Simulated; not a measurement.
# NiCr, PBEsol with spin-orbit coupling: a self-consistent calculation at fixed positions

Program: an electronic-structure code (development build), plane waves with its own PAW datasets. The cell is a known structure type with other elements put in, at an estimated volume. It was generated, and needn't be a real material.

## Input

Lengths are in Å, energies in eV and positions fractional. Keys for the starting density, mixing and convergence are left out.

```yaml
crystal:
  lattice:
    - [3.64627102, 1.82313551, 1.82313551]
    - [1.82313551, 3.64627102, 1.82313551]
    - [1.82313551, 1.82313551, 3.64627102]
  atoms:
    - { symbol: Ni, position: [0.0, 0.0, 0.0], spin: 1.34, spin_axis: [-0.37403, 0.78444, -0.49472] }
    - { symbol: Cr, position: [0.5, 0.5, 0.5], spin: 2.0, spin_axis: [0.78788, -0.01264, -0.6157] }
kpoints:
  mp_grid: { grid: [8, 8, 8], shift: [0.0, 0.0, 0.0] }
magnetization:
  noncollinear: true
  spin_orbit: true
scf:
  occupations: { method: methfessel_paxton, width: 0.0762 }
hamiltonian:
  pseudopotentials: { kind: paw_fr }
  xc: pbesol
basis:
  ecutwfc: 420
```

## Result

The moments were held by a constraint that the input above leaves out: spin_locking {"lock_directions": true}.

- Free energy: -9154.0706 eV per cell, -4577.0353 eV per atom (its zero depends on the PAW datasets)
- Energy extrapolated to zero smearing: -9154.0707 eV per cell
- Valence electrons: 32
- k-points at the start of the run: 260
- Spin: spinor wavefunctions
- Total spin moment of the cell: about (0.2, 0.0, -0.2) μB

Electrons near each atom are the smooth valence density's integral over a sphere (radii in Å: Ni 1.38, Cr 1.40). The spheres may overlap, only waves up to 11 Å⁻¹ are summed, and the values aren't ionic charges. The spin moments are the program's own, under a smooth weight round each atom that overlaps its neighbours', so an atom can show some of a neighbour's spin and they needn't add up to the total.

| Atom | Electrons | Spin moment (x, y, z), μB |
|---|---|---|
| Ni 1 | 17.84 | 0.01, 0.00, -0.01 |
| Cr 2 | 13.70 | 0.21, 0.00, -0.17 |

Long-wave Fourier components of the smooth valence density, as its integral over the cell times exp(-iG·r), in electrons:

| h k l | d, Å | Re | Im |
|---|---|---|---|
| 1 1 1 | 4.210 | 4.22 | 0.00 |
| 1 0 0 | 2.199 | 4.04 | 0.00 |
| 0 0 1 | 2.199 | 4.04 | 0.00 |
| 0 1 0 | 2.199 | 4.04 | 0.00 |
| 0 1 1 | 2.105 | 17.7 | 0.00 |
| 1 0 1 | 2.105 | 17.7 | 0.00 |
| 2 2 2 | 2.105 | 17.8 | 0.00 |
| 1 1 0 | 2.105 | 17.7 | 0.00 |
| 2 1 1 | 1.823 | 15.5 | 0.00 |
| 1 1 2 | 1.823 | 15.5 | 0.00 |
| 1 2 1 | 1.823 | 15.5 | 0.00 |
| 2 1 2 | 1.673 | 3.55 | 0.00 |
| 1 2 2 | 1.673 | 3.55 | 0.00 |
| 2 2 1 | 1.673 | 3.55 | 0.00 |
